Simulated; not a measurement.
# ITmO4Bi2, PBE +U: a self-consistent calculation at fixed positions

Program: an electronic-structure code (development build), plane waves with its own PAW datasets. The cell is strained, with displaced atoms. It was generated, and needn't be a real material.

## Input

Lengths are in Å, energies in eV and positions fractional. Keys for the starting density, mixing and convergence are left out.

```yaml
crystal:
  lattice:
    - [3.811535, -0.005533, -0.008936]
    - [-0.005533, 3.806911, -0.012689]
    - [-0.021985, -0.031219, 9.412948]
  atoms:
    - { symbol: I, position: [0.936465, 0.017533, 0.50801] }
    - { symbol: Tm, position: [0.973052, 0.001541, 0.011702], spin: -2.54 }
    - { symbol: O, position: [0.430701, 0.030508, 0.865564] }
    - { symbol: O, position: [0.974998, 0.559386, 0.861544] }
    - { symbol: O, position: [0.53167, 0.984069, 0.153446] }
    - { symbol: O, position: [0.991845, 0.47372, 0.159283] }
    - { symbol: Bi, position: [0.551241, 0.440832, 0.742687] }
    - { symbol: Bi, position: [0.535072, 0.501572, 0.254321] }
kpoints:
  mp_grid: { grid: [5, 5, 2], shift: [0.5, 0.5, 0.0] }
magnetization:
  spin_polarized: true
scf:
  occupations: { method: fermi_dirac }
  lower_state_search: "off"
hamiltonian:
  pseudopotentials: { kind: paw }
  xc: pbe
  hubbard:
    projectors: all-electron-ortho-atomic
    sites: [{ species: Tm, l: f, u_eff: 2.86 }]
basis:
  ecutwfc: 420
```

## Result

- Free energy: -47489.2585 eV per cell, -5936.1573 eV per atom (its zero depends on the PAW datasets)
- Valence electrons: 94
- Spin: collinear
- Total spin moment of the cell: about -2.0 μB

Electrons near each atom are the smooth valence density's integral over a sphere (radii in Å: I 1.40, Tm 1.40, O 0.95, Bi 1.40). The spheres may overlap, only waves up to 11 Å⁻¹ are summed, and the values aren't ionic charges. The spin moments are the program's own, from other spheres that don't overlap.

| Atom | Electrons | Spin moment, μB |
|---|---|---|
| I 1 | 15.18 | 0.00 |
| Tm 2 | 20.95 | -1.89 |
| O 3 | 5.75 | -0.02 |
| O 4 | 5.76 | -0.02 |
| O 5 | 5.81 | -0.02 |
| O 6 | 5.82 | -0.01 |
| Bi 7 | 13.00 | 0.00 |
| Bi 8 | 13.11 | 0.00 |

Eigenvalues of the Hubbard occupation matrices (spin up; spin down):

- Tm 2 4f: 0.04 0.08 1.00 1.00 1.00 1.00 1.00; 1.00 1.00 1.00 1.00 1.00 1.00 1.00

Long-wave Fourier components of the smooth valence density, as its integral over the cell times exp(-iG·r), in electrons:

| h k l | d, Å | Re | Im |
|---|---|---|---|
| 0 0 1 | 9.413 | 18.9 | -1.66 |
| 0 0 2 | 4.706 | 4.54 | -3.77 |
| 1 0 0 | 3.812 | 10.4 | 12.7 |
| 0 1 0 | 3.807 | 11.3 | -4.33 |
| 1 0 -1 | 3.539 | 5.91 | -1.72 |
| 0 1 -1 | 3.537 | 4.34 | 1.52 |
| 1 0 1 | 3.527 | 8.12 | -2.22 |
| 0 1 1 | 3.521 | 9.19 | 1.74 |
| 0 0 3 | 3.138 | -9.81 | 1.41 |
| 0 1 -2 | 2.970 | 42.2 | 4.39 |
| 1 0 -2 | 2.969 | 35.5 | 4.71 |
| 1 0 2 | 2.955 | 41.7 | -0.43 |
| 0 1 2 | 2.950 | 39.2 | -1.57 |
| 1 -1 0 | 2.697 | 19.4 | -1.67 |

This state isn't known to be the ground state. An open f shell has many self-consistent states, and a run often ends in a higher one.
